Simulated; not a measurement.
# KErS2, PBE: a self-consistent calculation at fixed positions

Program: an electronic-structure code (development build), plane waves with its own PAW datasets. The cell matches entry 2020014 of the Crystallography Open Database, at 1.002 times its volume per atom.

## Input

Lengths are in Å, energies in eV and positions fractional. Keys for the starting density, mixing and convergence are left out.

```yaml
crystal:
  lattice:
    - [1.998344, 3.46123, 0.0]
    - [-1.998344, 3.46123, 0.0]
    - [-1.998344, 1.15374, 7.294487]
  atoms:
    - { symbol: K, position: [0.0, 0.0, 0.0] }
    - { symbol: Er, position: [0.5, 0.0, 0.5] }
    - { symbol: S, position: [0.23407, 0.53186, 0.70221] }
    - { symbol: S, position: [0.76593, 0.46814, 0.29779] }
kpoints:
  mp_grid: { grid: [5, 5, 3], shift: [0.0, 0.5, 0.0] }
magnetization:
  spin_polarized: false
scf:
  occupations: { method: fermi_dirac }
  lower_state_search: "off"
hamiltonian:
  pseudopotentials: { kind: paw }
  xc: pbe
basis:
  ecutwfc: 420
```

## Result

- Free energy: -15434.7065 eV per cell, -3858.6766 eV per atom (its zero depends on the PAW datasets)
- Energy extrapolated to zero smearing: -15434.4212 eV per cell
- Valence electrons: 43
- k-points at the start of the run: 24
- Spin: not polarised

Electrons near each atom are the smooth valence density's integral over a sphere (radii in Å: K 1.40, Er 1.40, S 1.32). The spheres may overlap, only waves up to 11 Å⁻¹ are summed, and the values aren't ionic charges.

| Atom | Electrons |
|---|---|
| K 1 | 7.87 |
| Er 2 | 19.95 |
| S 3 | 5.36 |
| S 4 | 5.36 |

Long-wave Fourier components of the smooth valence density, as its integral over the cell times exp(-iG·r), in electrons:

| h k l | d, Å | Re | Im |
|---|---|---|---|
| 0 0 1 | 7.295 | -15.4 | 0.00 |
| 0 0 2 | 3.647 | 16.1 | 0.00 |
| 0 1 1 | 3.419 | -9.32 | 0.00 |
| 1 0 0 | 3.419 | -9.32 | 0.00 |
| 1 1 0 | 3.419 | -9.32 | 0.00 |
| 0 1 0 | 3.300 | 14.7 | 0.00 |
| 1 0 -1 | 3.300 | 14.7 | 0.00 |
| 1 1 1 | 3.300 | 14.7 | 0.00 |
| 0 1 2 | 2.925 | 23.9 | 0.00 |
| 1 0 1 | 2.925 | 23.9 | 0.00 |
| 1 1 -1 | 2.925 | 23.9 | 0.00 |
| 0 1 -1 | 2.715 | -6.85 | 0.00 |
| 1 0 -2 | 2.715 | -6.85 | 0.00 |
| 1 1 2 | 2.715 | -6.85 | 0.00 |

This state isn't known to be the ground state.
